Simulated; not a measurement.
# OsHf2, PBE: a self-consistent calculation at fixed positions

Program: an electronic-structure code (development build), plane waves with its own PAW datasets. The cell is a known structure type with other elements put in, then strained and with its atoms displaced. It was generated, and needn't be a real material.

## Input

Lengths are in Å, energies in eV and positions fractional. Keys for the starting density, mixing and convergence are left out.

```yaml
crystal:
  lattice:
    - [-0.013214, 3.161641, 0.031743]
    - [3.169999, -0.013214, -0.009358]
    - [1.594312, 1.520214, -5.420957]
  atoms:
    - { symbol: Os, position: [0.997489, 0.994523, 0.996343], spin: 2.0 }
    - { symbol: Hf, position: [0.36564, 0.336371, 0.337961] }
    - { symbol: Hf, position: [0.670826, 0.668459, 0.653779] }
kpoints:
  mp_grid: { grid: [6, 6, 4], shift: [0.0, 0.5, 0.5] }
magnetization:
  spin_polarized: true
scf:
  occupations: { method: fermi_dirac }
hamiltonian:
  pseudopotentials: { kind: paw }
  xc: pbe
basis:
  ecutwfc: 420
```

## Result

- Free energy: -42827.3715 eV per cell, -14275.7905 eV per atom (its zero depends on the PAW datasets)
- Energy extrapolated to zero smearing: -42827.3270 eV per cell
- Valence electrons: 68
- k-points at the start of the run: 72
- Spin: collinear, with every site's spin moment under 0.01 μB

Electrons near each atom are the smooth valence density's integral over a sphere (radii in Å: Os 1.40, Hf 1.40). The spheres may overlap, only waves up to 11 Å⁻¹ are summed, and the values aren't ionic charges.

| Atom | Electrons |
|---|---|
| Os 1 | 14.74 |
| Hf 2 | 24.33 |
| Hf 3 | 24.32 |

Long-wave Fourier components of the smooth valence density, as its integral over the cell times exp(-iG·r), in electrons:

| h k l | d, Å | Re | Im |
|---|---|---|---|
| 0 0 1 | 5.431 | -11.4 | -0.34 |
| 1 0 0 | 3.052 | -10.9 | 2.47 |
| 0 1 1 | 3.048 | -6.55 | 0.36 |
| 0 1 0 | 3.038 | -8.48 | 0.59 |
| 1 0 1 | 3.019 | -3.80 | 1.52 |
| 0 0 2 | 2.716 | -4.93 | -0.30 |
| 1 0 -1 | 2.405 | 35.9 | -4.16 |
| 0 1 2 | 2.392 | 35.8 | 1.61 |
| 0 1 -1 | 2.378 | 35.7 | -1.12 |
| 1 0 2 | 2.358 | 34.8 | -1.36 |
| 1 -1 0 | 2.248 | 33.4 | -2.83 |
| 1 1 1 | 2.229 | 32.9 | -2.33 |
| 1 -1 -1 | 2.090 | -6.47 | 1.28 |
| 1 1 0 | 2.070 | -5.04 | 1.62 |

This state isn't known to be the ground state.
